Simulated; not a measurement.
# Re3Tb, r2SCAN: a self-consistent calculation at fixed positions

Program: an electronic-structure code (development build), plane waves with its own PAW datasets. The cell is a known structure type with other elements put in, at an estimated volume. It was generated, and needn't be a real material.

## Input

Lengths are in Å, energies in eV and positions fractional. Keys for the starting density, mixing and convergence are left out.

```yaml
crystal:
  lattice:
    - [4.044588, 0.0, 0.0]
    - [0.0, 4.044588, 0.0]
    - [0.0, 0.0, 4.044588]
  atoms:
    - { symbol: Re, position: [0.0, 0.5, 0.5] }
    - { symbol: Re, position: [0.5, 0.0, 0.5] }
    - { symbol: Re, position: [0.5, 0.5, 0.0] }
    - { symbol: Tb, position: [0.0, 0.0, 0.0] }
kpoints:
  mp_grid: { grid: [5, 5, 5], shift: [0.5, 0.5, 0.5] }
magnetization:
  spin_polarized: false
scf:
  occupations: { method: gaussian, width: 0.0132 }
  lower_state_search: standard
hamiltonian:
  pseudopotentials: { kind: paw }
  xc: r2scan
basis:
  ecutwfc: 500
```

## Result

- Free energy: -42590.6623 eV per cell, -10647.6656 eV per atom (its zero depends on the PAW datasets)
- Energy extrapolated to zero smearing: -42590.6616 eV per cell
- Valence electrons: 64
- k-points at the start of the run: 63 (the crystal's symmetry wasn't imposed)
- Spin: not polarised

Electrons near each atom are the smooth valence density's integral over a sphere (radii in Å: Re 1.40, Tb 1.40). The spheres may overlap, only waves up to 11 Å⁻¹ are summed, and the values aren't ionic charges.

| Atom | Electrons |
|---|---|
| Re 1 | 13.75 |
| Re 2 | 13.75 |
| Re 3 | 13.75 |
| Tb 4 | 17.45 |

Long-wave Fourier components of the smooth valence density, as its integral over the cell times exp(-iG·r), in electrons:

| h k l | d, Å | Re | Im |
|---|---|---|---|
| 0 0 1 | 4.045 | 3.52 | 0.00 |
| 0 1 0 | 4.045 | 3.52 | 0.00 |
| 1 0 0 | 4.045 | 3.52 | 0.00 |
| 0 1 1 | 2.860 | 3.33 | 0.00 |
| 0 1 -1 | 2.860 | 3.35 | 0.00 |
| 1 0 1 | 2.860 | 3.33 | 0.00 |
| 1 0 -1 | 2.860 | 3.35 | 0.00 |
| 1 1 0 | 2.860 | 3.33 | 0.00 |
| 1 -1 0 | 2.860 | 3.35 | 0.00 |
| 1 1 1 | 2.335 | 26.9 | 0.00 |
| 1 1 -1 | 2.335 | 26.9 | 0.00 |
| 1 -1 1 | 2.335 | 26.9 | 0.00 |
| 1 -1 -1 | 2.335 | 26.9 | 0.00 |
| 0 0 2 | 2.022 | 21.4 | 0.00 |

This state isn't known to be the ground state.
